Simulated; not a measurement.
# Cd4O4, PBE: a self-consistent calculation at fixed positions

Program: an electronic-structure code (development build), plane waves with its own PAW datasets. The cell is strained, with displaced atoms. It was generated, and needn't be a real material.

## Input

Lengths are in Å, energies in eV and positions fractional. Keys for the starting density, mixing and convergence are left out.

```yaml
crystal:
  lattice:
    - [-2.362862, 4.678229, 2.338927]
    - [2.354921, -2.418863, 4.829411]
    - [2.341852, 2.344046, -0.030874]
  atoms:
    - { symbol: Cd, position: [0.98858, 0.013898, 0.990859] }
    - { symbol: Cd, position: [0.985819, 0.494943, 0.501389] }
    - { symbol: Cd, position: [0.502589, 0.763712, 0.744262] }
    - { symbol: Cd, position: [0.49164, 0.251321, 0.237182] }
    - { symbol: O, position: [0.256077, 0.365793, 0.875604] }
    - { symbol: O, position: [0.245101, 0.872646, 0.369426] }
    - { symbol: O, position: [0.751693, 0.124202, 0.610602] }
    - { symbol: O, position: [0.760043, 0.637027, 0.114313] }
kpoints:
  mp_grid: { grid: [4, 3, 6], shift: [0.5, 0.5, 0.0] }
magnetization:
  spin_polarized: false
scf:
  occupations: { method: fermi_dirac }
  lower_state_search: "off"
hamiltonian:
  pseudopotentials: { kind: paw }
  xc: pbe
basis:
  ecutwfc: 420
```

## Result

- Free energy: -35285.5728 eV per cell, -4410.6966 eV per atom (its zero depends on the PAW datasets)
- Energy extrapolated to zero smearing: -35285.5669 eV per cell
- Valence electrons: 104
- k-points at the start of the run: 36
- Spin: not polarised

Electrons near each atom are the smooth valence density's integral over a sphere (radii in Å: Cd 1.40, O 0.95). The spheres may overlap, only waves up to 11 Å⁻¹ are summed, and the values aren't ionic charges.

| Atom | Electrons |
|---|---|
| Cd 1 | 18.74 |
| Cd 2 | 18.68 |
| Cd 3 | 18.68 |
| Cd 4 | 18.71 |
| O 5 | 5.58 |
| O 6 | 5.56 |
| O 7 | 5.61 |
| O 8 | 5.58 |

Long-wave Fourier components of the smooth valence density, as its integral over the cell times exp(-iG·r), in electrons:

| h k l | d, Å | Re | Im |
|---|---|---|---|
| 0 1 0 | 5.808 | 1.83 | -2.00 |
| 1 0 0 | 5.429 | 0.29 | 2.13 |
| 1 -1 0 | 4.346 | 0.19 | 1.28 |
| 1 1 0 | 3.671 | -2.43 | -1.40 |
| 0 0 1 | 3.178 | 0.67 | 0.75 |
| 1 0 1 | 3.160 | -1.72 | -0.04 |
| 0 2 0 | 2.904 | -1.28 | 1.04 |
| 1 -1 1 | 2.855 | 0.77 | 0.22 |
| 0 1 1 | 2.827 | 0.12 | -0.38 |
| 1 -2 0 | 2.760 | 33.4 | 6.63 |
| 0 1 -1 | 2.750 | 33.5 | -3.19 |
| 2 0 0 | 2.714 | 33.1 | 5.59 |
| 1 1 1 | 2.703 | 33.2 | 2.19 |
| 2 -1 0 | 2.634 | -1.39 | 0.39 |

This state isn't known to be the ground state.
